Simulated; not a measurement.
# Al2Ti2Cu3, PBE: a self-consistent calculation at fixed positions

Program: an electronic-structure code (development build), plane waves with its own PAW datasets. The cell is a crystal's, with a point defect. It was generated, and needn't be a real material.

## Input

Lengths are in Å, energies in eV and positions fractional. Keys for the starting density, mixing and convergence are left out.

```yaml
crystal:
  lattice:
    - [-6.274178, 3.203385, 3.158015]
    - [3.171695, 0.057345, 3.169882]
    - [3.098479, 2.995605, 0.13056]
  atoms:
    - { symbol: Al, position: [0.978639, 0.009289, 0.936604] }
    - { symbol: Al, position: [0.532859, 0.459252, 0.561143] }
    - { symbol: Ti, position: [0.252045, 0.755677, 0.78392] }
    - { symbol: Ti, position: [0.716115, 0.324734, 0.234266] }
    - { symbol: Cu, position: [0.15716, 0.480523, 0.340566] }
    - { symbol: Cu, position: [0.35054, 0.13508, 0.064939] }
    - { symbol: Cu, position: [0.850717, 0.651923, 0.630701] }
kpoints:
  mp_grid: { grid: [3, 5, 5], shift: [0.5, 0.5, 0.0] }
magnetization:
  spin_polarized: false
scf:
  occupations: { method: fermi_dirac }
  lower_state_search: "off"
hamiltonian:
  pseudopotentials: { kind: paw }
  xc: pbe
basis:
  ecutwfc: 420
```

## Result

- Free energy: -25949.4533 eV per cell, -3707.0648 eV per atom (its zero depends on the PAW datasets)
- Energy extrapolated to zero smearing: -25949.3835 eV per cell
- Valence electrons: 87
- k-points at the start of the run: 38
- Spin: not polarised

Electrons near each atom are the smooth valence density's integral over a sphere (radii in Å: Al 1.40, Ti 1.40, Cu 1.40). The spheres may overlap, only waves up to 11 Å⁻¹ are summed, and the values aren't ionic charges.

| Atom | Electrons |
|---|---|
| Al 1 | 2.06 |
| Al 2 | 2.16 |
| Ti 3 | 10.85 |
| Ti 4 | 10.76 |
| Cu 5 | 18.70 |
| Cu 6 | 18.74 |
| Cu 7 | 18.72 |

Long-wave Fourier components of the smooth valence density, as its integral over the cell times exp(-iG·r), in electrons:

| h k l | d, Å | Re | Im |
|---|---|---|---|
| 1 0 0 | 7.311 | 7.53 | -14.5 |
| 1 -1 -1 | 3.787 | -10.7 | -18.9 |
| 0 1 0 | 3.731 | -18.0 | -0.28 |
| 2 0 0 | 3.655 | -29.8 | 12.1 |
| 0 1 1 | 3.649 | -5.45 | -10.9 |
| 0 0 1 | 3.584 | -2.09 | -7.32 |
| 1 -1 0 | 3.559 | -11.5 | -21.7 |
| 1 0 -1 | 3.449 | -8.45 | -18.7 |
| 2 -1 -1 | 3.135 | -29.0 | -0.97 |
| 1 1 0 | 3.129 | -23.3 | 8.04 |
| 1 0 1 | 3.028 | -26.9 | -8.79 |
| 1 1 1 | 2.913 | 10.8 | -4.00 |
| 2 -1 0 | 2.846 | 13.1 | 16.7 |
| 2 0 -1 | 2.798 | 18.2 | 7.07 |

This state isn't known to be the ground state.
